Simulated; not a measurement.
# Ni2Ti4O8, PBE +U: a self-consistent calculation at fixed positions

Program: an electronic-structure code (development build), plane waves with its own PAW datasets. The cell is a known structure type with other elements put in, at an estimated volume. It was generated, and needn't be a real material.

## Input

Lengths are in Å, energies in eV and positions fractional. Keys for the starting density, mixing and convergence are left out.

```yaml
crystal:
  lattice:
    - [0.0, 4.23409094, 4.23409094]
    - [4.23409094, 0.0, 4.23409094]
    - [4.23409094, 4.23409094, 0.0]
  atoms:
    - { symbol: Ni, position: [0.375, 0.375, 0.375], spin: 2.0 }
    - { symbol: Ni, position: [0.625, 0.625, 0.625], spin: 2.0 }
    - { symbol: Ti, position: [0.0, 0.0, 0.5], spin: -1.0 }
    - { symbol: Ti, position: [0.0, 0.5, 0.0], spin: -1.0 }
    - { symbol: Ti, position: [0.0, 0.0, 0.0], spin: -1.0 }
    - { symbol: Ti, position: [0.5, 0.0, 0.0], spin: -1.0 }
    - { symbol: O, position: [0.2386, 0.2385, 0.2385], spin: 0.0 }
    - { symbol: O, position: [0.2156, 0.7615, 0.7614], spin: 0.0 }
    - { symbol: O, position: [0.2385, 0.2386, 0.7844], spin: 0.0 }
    - { symbol: O, position: [0.7615, 0.2156, 0.7615], spin: 0.0 }
    - { symbol: O, position: [0.7844, 0.2385, 0.2385], spin: 0.0 }
    - { symbol: O, position: [0.7615, 0.7614, 0.7615], spin: 0.0 }
    - { symbol: O, position: [0.2385, 0.7844, 0.2386], spin: 0.0 }
    - { symbol: O, position: [0.7614, 0.7615, 0.2156], spin: 0.0 }
kpoints:
  mp_grid: { grid: [4, 4, 4], shift: [0.0, 0.0, 0.0] }
magnetization:
  spin_polarized: true
scf:
  occupations: { method: cold, width: 0.1371 }
hamiltonian:
  pseudopotentials: { kind: paw }
  xc: pbe
  hubbard:
    projectors: atomic
    sites:
      - { species: Ni, l: d, u: 4.23, j: 0.5 }
      - { species: Ti, l: d, u: 3.1, j: 0.81 }
basis:
  ecutwfc: 420
```

## Result

- Free energy: -26217.7239 eV per cell, -1872.6946 eV per atom (its zero depends on the PAW datasets)
- Energy extrapolated to zero smearing: -26217.7276 eV per cell
- Valence electrons: 132
- k-points at the start of the run: 36 (the crystal's symmetry wasn't imposed)
- Spin: collinear
- Total spin moment of the cell: about 0.0 μB

Electrons near each atom are the smooth valence density's integral over a sphere (radii in Å: Ni 1.38, Ti 1.40, O 0.95). The spheres may overlap, only waves up to 11 Å⁻¹ are summed, and the values aren't ionic charges. The spin moments are the program's own, from other spheres that don't overlap.

| Atom | Electrons | Spin moment, μB |
|---|---|---|
| Ni 1 | 17.73 | 1.02 |
| Ni 2 | 17.73 | 1.02 |
| Ti 3 | 11.66 | -0.43 |
| Ti 4 | 11.66 | -0.41 |
| Ti 5 | 11.66 | -0.43 |
| Ti 6 | 11.66 | -0.41 |
| O 7 | 5.77 | 0.03 |
| O 8 | 5.76 | 0.04 |
| O 9 | 5.76 | 0.03 |
| O 10 | 5.76 | 0.04 |
| O 11 | 5.76 | 0.04 |
| O 12 | 5.76 | 0.03 |
| O 13 | 5.76 | 0.04 |
| O 14 | 5.77 | 0.03 |

Long-wave Fourier components of the smooth valence density, as its integral over the cell times exp(-iG·r), in electrons:

| h k l | d, Å | Re | Im |
|---|---|---|---|
| 0 0 1 | 4.889 | 1.13 | 0.00 |
| 0 1 0 | 4.889 | 1.17 | 0.00 |
| 1 0 0 | 4.889 | 1.17 | 0.00 |
| 1 1 1 | 4.889 | -1.13 | 0.00 |
| 1 1 0 | 4.234 | -0.08 | 0.00 |
| 1 2 1 | 2.994 | -27.9 | -0.03 |
| 2 1 1 | 2.994 | -27.9 | -0.03 |
| 0 1 -1 | 2.994 | 27.9 | -0.03 |
| 1 0 -1 | 2.994 | 27.9 | -0.03 |
| 1 1 2 | 2.994 | -28.0 | -0.06 |
| 1 -1 0 | 2.994 | 27.8 | 0.00 |
| 0 1 2 | 2.553 | 29.2 | 0.08 |
| 0 2 1 | 2.553 | 29.0 | 0.00 |
| 1 0 2 | 2.553 | 29.2 | 0.08 |

This state isn't known to be the ground state.
